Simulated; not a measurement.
# Pb2Se2, a composed functional: a self-consistent calculation at fixed positions

Program: an electronic-structure code (development build), plane waves with its own PAW datasets. The cell is strained, with displaced atoms. It was generated, and needn't be a real material.

## Input

Lengths are in Å, energies in eV and positions fractional. Keys for the starting density, mixing and convergence are left out.

```yaml
crystal:
  lattice:
    - [-3.029113, 6.053621, 3.023559]
    - [3.050105, 0.005138, 3.034276]
    - [3.064023, 3.048655, -0.008779]
  atoms:
    - { symbol: Pb, position: [0.016295, 0.059225, 0.997563] }
    - { symbol: Pb, position: [0.476377, 0.385612, 0.029515] }
    - { symbol: Se, position: [0.257355, 0.798932, 0.537708] }
    - { symbol: Se, position: [0.753981, 0.264299, 0.492453] }
kpoints:
  mp_grid: { grid: [2, 3, 3], shift: [0, 0, 0] }
magnetization:
  spin_polarized: false
scf:
  occupations: { method: fermi_dirac }
hamiltonian:
  pseudopotentials: { kind: paw }
  xc:
    exchange: pbe
    correlation: pbe
    exx: { coeff: 0.456, omega: 0.338 }
basis:
  ecutwfc: 420
```

## Result

The hybrid ran on the mesh above. Its free energy and density were then corrected to a 3×5×5 mesh, by adding the change that a PBE run showed between the two meshes.

- Free energy: -34771.0863 eV per cell, -8692.7716 eV per atom (its zero depends on the PAW datasets)
- Valence electrons: 60
- k-points at the start of the run: 10
- Spin: not polarised

Electrons near each atom are the smooth valence density's integral over a sphere (radii in Å: Pb 1.40, Se 1.40). The spheres may overlap, only waves up to 11 Å⁻¹ are summed, and the values aren't ionic charges.

| Atom | Electrons |
|---|---|
| Pb 1 | 11.84 |
| Pb 2 | 11.98 |
| Se 3 | 15.17 |
| Se 4 | 14.97 |

Long-wave Fourier components of the smooth valence density, as its integral over the cell times exp(-iG·r), in electrons:

| h k l | d, Å | Re | Im |
|---|---|---|---|
| 1 0 0 | 6.997 | -0.26 | -2.93 |
| 0 1 1 | 3.683 | -5.20 | -5.82 |
| 1 0 1 | 3.677 | 3.64 | -0.94 |
| 0 1 0 | 3.664 | 4.17 | -9.49 |
| 0 0 1 | 3.528 | -6.58 | 0.80 |
| 1 1 1 | 3.514 | -7.49 | 9.07 |
| 1 -1 0 | 3.507 | -7.95 | -6.20 |
| 2 0 0 | 3.498 | -7.27 | 2.46 |
| 1 -1 -1 | 3.052 | 35.2 | 4.55 |
| 2 0 1 | 3.036 | 36.4 | -4.18 |
| 1 1 0 | 3.036 | 32.9 | -2.87 |
| 1 0 -1 | 2.800 | -2.38 | -3.22 |
| 2 -1 0 | 2.784 | -1.32 | 3.74 |
| 2 1 1 | 2.784 | 6.34 | -10.7 |

This state isn't known to be the ground state.
